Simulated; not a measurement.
# Os4Th2, r2SCAN: a self-consistent calculation at fixed positions

Program: an electronic-structure code (development build), plane waves with its own PAW datasets. The cell matches entry 1523003 of the Crystallography Open Database, at 0.998 times its volume per atom.

## Input

Lengths are in Å, energies in eV and positions fractional. Keys for the starting density, mixing and convergence are left out.

```yaml
crystal:
  lattice:
    - [0.0, 3.854489, 3.854489]
    - [3.854489, 0.0, 3.854489]
    - [3.854489, 3.854489, 0.0]
  atoms:
    - { symbol: Os, position: [0.625, 0.625, 0.625] }
    - { symbol: Os, position: [0.125, 0.625, 0.625] }
    - { symbol: Os, position: [0.625, 0.625, 0.125] }
    - { symbol: Os, position: [0.625, 0.125, 0.625] }
    - { symbol: Th, position: [0.0, 0.0, 0.0] }
    - { symbol: Th, position: [0.25, 0.25, 0.25] }
kpoints:
  mp_grid: { grid: [4, 4, 4], shift: [0.0, 0.0, 0.0] }
magnetization:
  spin_polarized: false
scf:
  occupations: { method: gaussian, width: 0.0225 }
  lower_state_search: "off"
hamiltonian:
  pseudopotentials: { kind: paw }
  xc: r2scan
basis:
  ecutwfc: 500
```

## Result

- Free energy: -72081.1174 eV per cell, -12013.5196 eV per atom (its zero depends on the PAW datasets)
- Energy extrapolated to zero smearing: -72081.1168 eV per cell
- Valence electrons: 88
- k-points at the start of the run: 8
- Spin: not polarised

Electrons near each atom are the smooth valence density's integral over a sphere (radii in Å: Os 1.40, Th 1.40). The spheres may overlap, only waves up to 11 Å⁻¹ are summed, and the values aren't ionic charges.

| Atom | Electrons |
|---|---|
| Os 1 | 14.99 |
| Os 2 | 14.99 |
| Os 3 | 14.99 |
| Os 4 | 14.99 |
| Th 5 | 8.69 |
| Th 6 | 8.69 |

Long-wave Fourier components of the smooth valence density, as its integral over the cell times exp(-iG·r), in electrons:

| h k l | d, Å | Re | Im |
|---|---|---|---|
| 0 1 0 | 4.451 | -10.4 | 10.4 |
| 1 0 0 | 4.451 | -10.4 | 10.4 |
| 0 0 1 | 4.451 | -10.4 | 10.4 |
| 1 1 1 | 4.451 | -10.4 | -10.4 |
| 0 1 -1 | 2.725 | 5.93 | 0.00 |
| 1 0 -1 | 2.725 | 5.93 | 0.00 |
| 1 2 1 | 2.725 | 5.93 | 0.00 |
| 1 -1 0 | 2.725 | 5.93 | 0.00 |
| 2 1 1 | 2.725 | 5.93 | 0.00 |
| 1 1 2 | 2.725 | 5.93 | 0.00 |
| 0 2 1 | 2.324 | 11.3 | 11.3 |
| 1 1 -1 | 2.324 | 11.3 | -11.3 |
| 1 2 0 | 2.324 | 11.3 | 11.3 |
| 1 -1 1 | 2.324 | 11.3 | -11.3 |

This state isn't known to be the ground state.
